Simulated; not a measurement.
# Bi2IYO4, r2SCAN0: a self-consistent calculation at fixed positions

Program: an electronic-structure code (development build), plane waves with its own PAW datasets. The cell is a known structure type with other elements put in, at an estimated volume. It was generated, and needn't be a real material.

## Input

Lengths are in Å, energies in eV and positions fractional. Keys for the starting density, mixing and convergence are left out.

```yaml
crystal:
  lattice:
    - [3.969403, 0.0, 0.0]
    - [0.0, 3.969403, 0.0]
    - [0.0, 0.0, 9.717461]
  atoms:
    - { symbol: Bi, position: [0.5, 0.5, 0.7409] }
    - { symbol: Bi, position: [0.5, 0.5, 0.2591] }
    - { symbol: I, position: [0.0, 0.0, 0.5] }
    - { symbol: "Y", position: [0.0, 0.0, 0.0] }
    - { symbol: O, position: [0.5, 0.0, 0.857] }
    - { symbol: O, position: [0.0, 0.5, 0.857] }
    - { symbol: O, position: [0.5, 0.0, 0.143] }
    - { symbol: O, position: [0.0, 0.5, 0.143] }
kpoints:
  mp_grid: { grid: [3, 3, 1], shift: [0, 0, 0] }
magnetization:
  spin_polarized: false
scf:
  occupations: { method: fermi_dirac }
hamiltonian:
  pseudopotentials: { kind: paw }
  xc: r2scan0
basis:
  ecutwfc: 500
```

## Result

The hybrid ran on the mesh above. Its free energy and density were then corrected to a 5×5×2 mesh, by adding the change that an r2SCAN run showed between the two meshes.

- Free energy: -38483.0836 eV per cell, -4810.3855 eV per atom (its zero depends on the PAW datasets)
- Valence electrons: 82
- k-points at the start of the run: 3
- Spin: not polarised

Electrons near each atom are the smooth valence density's integral over a sphere (radii in Å: Bi 1.40, I 1.40, Y 1.40, O 0.95). The spheres may overlap, only waves up to 11 Å⁻¹ are summed, and the values aren't ionic charges.

| Atom | Electrons |
|---|---|
| Bi 1 | 12.59 |
| Bi 2 | 12.59 |
| I 3 | 15.15 |
| Y 4 | 8.73 |
| O 5 | 5.72 |
| O 6 | 5.72 |
| O 7 | 5.72 |
| O 8 | 5.72 |

Long-wave Fourier components of the smooth valence density, as the integral over the cell of the density times exp(-iG·r), in electrons:

| h k l | d, Å | Re | Im |
|---|---|---|---|
| 0 0 1 | 9.717 | 7.00 | 0.00 |
| 0 0 2 | 4.859 | -5.64 | 0.00 |
| 0 1 0 | 3.969 | -0.51 | 0.00 |
| 1 0 0 | 3.969 | -0.51 | 0.00 |
| 0 1 1 | 3.675 | -4.25 | 0.00 |
| 0 1 -1 | 3.675 | -4.25 | 0.00 |
| 1 0 1 | 3.675 | -4.25 | 0.00 |
| 1 0 -1 | 3.675 | -4.25 | 0.00 |
| 0 0 3 | 3.239 | -19.5 | 0.00 |
| 0 1 2 | 3.074 | 31.7 | 0.00 |
| 0 1 -2 | 3.074 | 31.7 | 0.00 |
| 1 0 2 | 3.074 | 31.7 | 0.00 |
| 1 0 -2 | 3.074 | 31.7 | 0.00 |
| 1 1 0 | 2.807 | 11.4 | 0.00 |

This state isn't known to be the ground state.
